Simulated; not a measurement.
# Ce3Cl9, PBE: a self-consistent calculation at fixed positions

Program: an electronic-structure code (development build), plane waves with its own PAW datasets. The cell is a known structure type with other elements put in, then strained and with its atoms displaced. It was generated, and needn't be a real material.

## Input

Lengths are in Å, energies in eV and positions fractional. Keys for the starting density, mixing and convergence are left out.

```yaml
crystal:
  lattice:
    - [6.992546, 0.00049, 0.001017]
    - [0.00049, 6.994529, -0.000411]
    - [0.001017, -0.000411, 6.991259]
  atoms:
    - { symbol: Ce, position: [0.492931, 0.510341, 0.998885] }
    - { symbol: Ce, position: [0.9992, 0.494205, 0.504668] }
    - { symbol: Ce, position: [0.491309, 0.994546, 0.493038] }
    - { symbol: Cl, position: [0.499117, 0.490198, 0.502153] }
    - { symbol: Cl, position: [0.252494, 0.23066, 0.262184] }
    - { symbol: Cl, position: [0.758941, 0.250422, 0.24246] }
    - { symbol: Cl, position: [0.731597, 0.762355, 0.255075] }
    - { symbol: Cl, position: [0.240845, 0.737682, 0.260594] }
    - { symbol: Cl, position: [0.241092, 0.760658, 0.745271] }
    - { symbol: Cl, position: [0.757543, 0.748948, 0.747361] }
    - { symbol: Cl, position: [0.747262, 0.245543, 0.757934] }
    - { symbol: Cl, position: [0.25398, 0.2468, 0.733069] }
kpoints:
  mp_grid: { grid: [3, 3, 3], shift: [0.0, 0.0, 0.0] }
magnetization:
  spin_polarized: false
scf:
  occupations: { method: fermi_dirac }
  lower_state_search: "off"
hamiltonian:
  pseudopotentials: { kind: paw }
  xc: pbe
basis:
  ecutwfc: 420
```

## Result

- Free energy: -29465.9462 eV per cell, -2455.4955 eV per atom (its zero depends on the PAW datasets)
- Energy extrapolated to zero smearing: -29465.4319 eV per cell
- Valence electrons: 99
- k-points at the start of the run: 14
- Spin: not polarised

Electrons near each atom are the smooth valence density's integral over a sphere (radii in Å: Ce 1.40, Cl 1.28). The spheres may overlap, only waves up to 11 Å⁻¹ are summed, and the values aren't ionic charges.

| Atom | Electrons |
|---|---|
| Ce 1 | 9.09 |
| Ce 2 | 9.10 |
| Ce 3 | 9.12 |
| Cl 4 | 6.24 |
| Cl 5 | 6.22 |
| Cl 6 | 6.20 |
| Cl 7 | 6.22 |
| Cl 8 | 6.23 |
| Cl 9 | 6.22 |
| Cl 10 | 6.21 |
| Cl 11 | 6.20 |
| Cl 12 | 6.23 |

Long-wave Fourier components of the smooth valence density, as its integral over the cell times exp(-iG·r), in electrons:

| h k l | d, Å | Re | Im |
|---|---|---|---|
| 0 1 0 | 6.995 | -14.3 | 0.17 |
| 1 0 0 | 6.992 | -15.5 | -0.91 |
| 0 0 1 | 6.991 | -17.2 | 0.02 |
| 1 1 0 | 4.946 | -2.08 | -0.79 |
| 0 1 -1 | 4.945 | -2.13 | 1.32 |
| 1 -1 0 | 4.945 | -2.27 | 0.18 |
| 1 0 1 | 4.945 | -2.14 | 2.80 |
| 0 1 1 | 4.944 | -2.12 | -0.24 |
| 1 0 -1 | 4.943 | -2.00 | 1.01 |
| 1 1 1 | 4.038 | 15.5 | 0.65 |
| 1 -1 1 | 4.038 | 15.6 | 1.34 |
| 1 1 -1 | 4.037 | 17.0 | 0.14 |
| 1 -1 -1 | 4.037 | 12.3 | 0.65 |
| 0 2 0 | 3.497 | -12.7 | -0.34 |

This state isn't known to be the ground state.
